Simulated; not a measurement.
# O4Br7ClNa16, r2SCAN: a self-consistent calculation at fixed positions

Program: an electronic-structure code (development build), plane waves with its own PAW datasets. The cell is a crystal's, with a point defect. It was generated, and needn't be a real material.

## Input

Lengths are in Å, energies in eV and positions fractional. Keys for the starting density, mixing and convergence are left out.

```yaml
crystal:
  lattice:
    - [4.561777, 9.101133, 0.003417]
    - [9.037534, 0.04301, 0.028224]
    - [2.246869, 2.289476, -7.402546]
  atoms:
    - { symbol: O, position: [0.986881, 0.01336, 0.009812] }
    - { symbol: O, position: [0.99097, 0.510975, 0.023685] }
    - { symbol: O, position: [0.492244, 0.259119, 0.01416] }
    - { symbol: O, position: [0.503426, 0.769297, 0.999465] }
    - { symbol: Br, position: [0.180075, 0.063462, 0.309609] }
    - { symbol: Br, position: [0.180701, 0.574909, 0.283576] }
    - { symbol: Br, position: [0.678711, 0.315182, 0.294376] }
    - { symbol: Br, position: [0.681014, 0.848551, 0.299326] }
    - { symbol: Br, position: [0.325158, 0.174495, 0.70725] }
    - { symbol: Br, position: [0.33536, 0.662871, 0.678322] }
    - { symbol: Br, position: [0.827641, 0.414492, 0.694375] }
    - { symbol: Cl, position: [0.822043, 0.920211, 0.669901] }
    - { symbol: Na, position: [0.065743, 0.049129, 0.719957] }
    - { symbol: Na, position: [0.055518, 0.551592, 0.703637] }
    - { symbol: Na, position: [0.59967, 0.303208, 0.662197] }
    - { symbol: Na, position: [0.571506, 0.795122, 0.706245] }
    - { symbol: Na, position: [0.415512, 0.220676, 0.329827] }
    - { symbol: Na, position: [0.429888, 0.705256, 0.304852] }
    - { symbol: Na, position: [0.926166, 0.447163, 0.324418] }
    - { symbol: Na, position: [0.922061, 0.972231, 0.299951] }
    - { symbol: Na, position: [0.230757, 0.342627, 0.031138] }
    - { symbol: Na, position: [0.244912, 0.888109, 0.005603] }
    - { symbol: Na, position: [0.746362, 0.123551, 0.988282] }
    - { symbol: Na, position: [0.745865, 0.64715, 0.988777] }
    - { symbol: Na, position: [0.0112, 0.260569, 0.982903] }
    - { symbol: Na, position: [0.000525, 0.752005, 0.006425] }
    - { symbol: Na, position: [0.545773, 0.97129, 0.997281] }
    - { symbol: Na, position: [0.507449, 0.479524, 0.010626] }
kpoints:
  mp_grid: { grid: [2, 3, 3], shift: [0.0, 0.5, 0.5] }
magnetization:
  spin_polarized: false
scf:
  occupations: { method: fermi_dirac, width: 0.0726 }
  lower_state_search: "off"
hamiltonian:
  pseudopotentials: { kind: paw }
  xc: r2scan
basis:
  ecutwfc: 500
```

## Result

- Free energy: -46759.7920 eV per cell, -1669.9926 eV per atom (its zero depends on the PAW datasets)
- Energy extrapolated to zero smearing: -46759.7920 eV per cell
- Valence electrons: 224
- k-points at the start of the run: 10
- Spin: not polarised

Electrons near each atom are the smooth valence density's integral over a sphere (radii in Å: O 0.95, Br 1.40, Cl 1.28, Na 1.40). The spheres may overlap, only waves up to 11 Å⁻¹ are summed, and the values aren't ionic charges.

| Atom | Electrons |
|---|---|
| O 1 | 5.66 |
| O 2 | 5.64 |
| O 3 | 5.62 |
| O 4 | 5.66 |
| Br 5 | 6.12 |
| Br 6 | 6.12 |
| Br 7 | 6.14 |
| Br 8 | 6.12 |
| Br 9 | 6.13 |
| Br 10 | 6.11 |
| Br 11 | 6.14 |
| Cl 12 | 6.21 |
| Na 13 | 8.34 |
| Na 14 | 8.22 |
| Na 15 | 8.22 |
| Na 16 | 8.32 |
| Na 17 | 8.28 |
| Na 18 | 8.30 |
| Na 19 | 8.31 |
| Na 20 | 8.37 |
| Na 21 | 8.40 |
| Na 22 | 8.35 |
| Na 23 | 8.43 |
| Na 24 | 8.43 |
| Na 25 | 8.40 |
| Na 26 | 8.42 |
| Na 27 | 8.51 |
| Na 28 | 8.47 |

Long-wave Fourier components of the smooth valence density, as the integral over the cell of the density times exp(-iG·r), in electrons:

| h k l | d, Å | Re | Im |
|---|---|---|---|
| 1 0 0 | 8.675 | 2.06 | 5.40 |
| 0 1 0 | 7.994 | 3.00 | -2.22 |
| 1 1 0 | 7.523 | -2.15 | -0.59 |
| 0 0 1 | 7.407 | 50.3 | -2.43 |
| 1 0 1 | 6.692 | -1.51 | 1.72 |
| 1 1 1 | 6.685 | 0.18 | -2.45 |
| 0 1 1 | 5.818 | 1.95 | 3.38 |
| 0 1 -1 | 5.116 | 5.29 | 1.19 |
| 1 -1 0 | 4.987 | 2.44 | 4.83 |
| 1 0 -1 | 4.957 | 7.29 | -1.00 |
| 2 1 1 | 4.892 | -1.08 | -0.71 |
| 2 1 0 | 4.649 | -6.56 | 0.47 |
| 1 1 -1 | 4.498 | -9.34 | -0.45 |
| 2 0 1 | 4.343 | 33.1 | -9.02 |

This state isn't known to be the ground state.
